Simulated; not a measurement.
# SiMnF6, LDA +U with spin-orbit coupling: a self-consistent calculation at fixed positions

Program: an electronic-structure code (development build), plane waves with its own PAW datasets. The cell is a known structure type with other elements put in, at an estimated volume. It was generated, and needn't be a real material.

## Input

Lengths are in Å, energies in eV and positions fractional. Keys for the starting density, mixing and convergence are left out.

```yaml
crystal:
  lattice:
    - [2.61079207, 4.52201693, 0.0]
    - [-2.61079207, 4.52201693, 0.0]
    - [0.0, -3.01467729, 4.54789297]
  atoms:
    - { symbol: Si, position: [0.0, 0.0, 0.0] }
    - { symbol: Mn, position: [0.5, 0.5, 0.5], spin: 4.5, spin_axis: [0.5, 0.86603, 0.0] }
    - { symbol: F, position: [0.421, 0.809, 0.249] }
    - { symbol: F, position: [0.019, 0.421, 0.249] }
    - { symbol: F, position: [0.809, 0.019, 0.249] }
    - { symbol: F, position: [0.579, 0.191, 0.751] }
    - { symbol: F, position: [0.981, 0.579, 0.751] }
    - { symbol: F, position: [0.191, 0.981, 0.751] }
kpoints:
  mp_grid: { grid: [4, 4, 4], shift: [0.0, 0.0, 0.0] }
magnetization:
  noncollinear: true
  spin_orbit: true
scf:
  occupations: { method: fermi_dirac, width: 0.0141 }
hamiltonian:
  pseudopotentials: { kind: paw_fr }
  xc: lda
  hubbard:
    projectors: all-electron-ortho-atomic
    sites: [{ species: Mn, l: d, u_eff: 5.0 }]
basis:
  ecutwfc: 420
```

## Result

- Free energy: -9212.4107 eV per cell, -1151.5513 eV per atom (its zero depends on the PAW datasets)
- Energy extrapolated to zero smearing: -9212.4107 eV per cell
- Valence electrons: 61
- k-points at the start of the run: 36
- Spin: spinor wavefunctions
- Total spin moment of the cell: about (2.5, 4.3, 0.0) μB

Electrons near each atom are the smooth valence density's integral over a sphere (radii in Å: Si 1.40, Mn 1.40, F 0.96). The spheres may overlap, only waves up to 11 Å⁻¹ are summed, and the values aren't ionic charges. The spin moments are the program's own, under a smooth weight round each atom that overlaps its neighbours', so an atom can show some of a neighbour's spin and they needn't add up to the total.

| Atom | Electrons | Spin moment (x, y, z), μB |
|---|---|---|
| Si 1 | 3.55 | 0.00, 0.01, 0.00 |
| Mn 2 | 13.41 | 2.20, 3.81, 0.00 |
| F 3 | 6.61 | 0.03, 0.05, 0.00 |
| F 4 | 6.61 | 0.03, 0.05, 0.00 |
| F 5 | 6.61 | 0.03, 0.05, 0.00 |
| F 6 | 6.61 | 0.03, 0.05, 0.00 |
| F 7 | 6.61 | 0.03, 0.05, 0.00 |
| F 8 | 6.61 | 0.03, 0.05, 0.00 |

Eigenvalues of the Hubbard occupation matrices (spin and orbital together):

- Mn 2 3d: 0.01 0.01 0.01 0.04 0.04 1.00 1.00 1.00 1.00 1.00

Long-wave Fourier components of the smooth valence density, as the integral over the cell of the density times exp(-iG·r), in electrons:

| h k l | d, Å | Re | Im |
|---|---|---|---|
| 0 0 1 | 4.548 | -10.1 | 0.00 |
| 0 1 0 | 4.292 | -4.28 | 0.00 |
| 1 0 0 | 4.292 | -4.28 | 0.00 |
| 1 1 -1 | 4.292 | -4.28 | 0.00 |
| 0 1 -1 | 3.769 | 8.62 | 0.00 |
| 1 0 -1 | 3.769 | 8.62 | 0.00 |
| 1 1 0 | 3.769 | 8.62 | 0.00 |
| 0 1 1 | 2.723 | 13.6 | 0.00 |
| 1 0 1 | 2.723 | 13.6 | 0.00 |
| 1 1 -2 | 2.723 | 13.6 | 0.00 |
| 1 -1 0 | 2.611 | -3.43 | 0.00 |
| 1 2 -1 | 2.611 | -3.43 | 0.00 |
| 2 1 -1 | 2.611 | -3.43 | 0.00 |
| 0 1 -2 | 2.336 | -13.0 | 0.00 |

This state isn't known to be the ground state.
